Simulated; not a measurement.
# Se2, PBE: a self-consistent calculation at fixed positions

Program: an electronic-structure code (development build), plane waves with its own PAW datasets. The system is an isolated atom, molecule or cluster in a periodic box.

## Input

Lengths are in Å, energies in eV and positions fractional. Keys for the starting density, mixing and convergence are left out.

```yaml
crystal:
  lattice:
    - [13.404024, 0.0, 0.0]
    - [0.0, 13.404024, 0.0]
    - [0.0, 0.0, 13.404024]
  atoms:
    - { symbol: Se, position: [0.5, 0.5, 0.409230797], spin: 2.0 }
    - { symbol: Se, position: [0.5, 0.5, 0.590769203], spin: 0.0 }
kpoints:
  mp_grid: { grid: [1, 1, 1], shift: [0.0, 0.0, 0.0] }
magnetization:
  spin_polarized: true
scf:
  occupations: { method: cold, width: 0.0229 }
hamiltonian:
  pseudopotentials: { kind: paw }
  xc: pbe
basis:
  ecutwfc: 420
```

## Result

- Free energy: -10936.5707 eV per cell, -5468.2854 eV per atom (its zero depends on the PAW datasets)
- Energy extrapolated to zero smearing: -10936.5707 eV per cell
- Valence electrons: 32
- k-points at the start of the run: 1
- Spin: collinear
- Total spin moment of the cell: about 2.0 μB

Electrons near each atom are the smooth valence density's integral over a sphere (radii in Å: Se 1.40). The spheres may overlap, only waves up to 11 Å⁻¹ are summed, and the values aren't ionic charges. The spin moments are the program's own, from other spheres that don't overlap.

| Atom | Electrons | Spin moment, μB |
|---|---|---|
| Se 1 | 14.65 | 0.52 |
| Se 2 | 14.66 | 0.52 |

Long-wave Fourier components of the smooth valence density, as its integral over the cell times exp(-iG·r), in electrons:

| h k l | d, Å | Re | Im |
|---|---|---|---|
| 0 0 1 | 13.404 | -26.4 | 0.00 |
| 0 1 0 | 13.404 | -31.2 | 0.00 |
| 1 0 0 | 13.404 | -31.2 | 0.00 |
| 0 1 1 | 9.478 | 25.7 | 0.00 |
| 0 1 -1 | 9.478 | 25.7 | 0.00 |
| 1 0 1 | 9.478 | 25.7 | 0.00 |
| 1 0 -1 | 9.478 | 25.7 | 0.00 |
| 1 1 0 | 9.478 | 30.5 | 0.00 |
| 1 -1 0 | 9.478 | 30.5 | 0.00 |
| 1 1 1 | 7.739 | -25.1 | 0.00 |
| 1 1 -1 | 7.739 | -25.1 | 0.00 |
| 1 -1 1 | 7.739 | -25.1 | 0.00 |
| 1 -1 -1 | 7.739 | -25.1 | 0.00 |
| 0 0 2 | 6.702 | 12.3 | 0.00 |

This state isn't known to be the ground state.
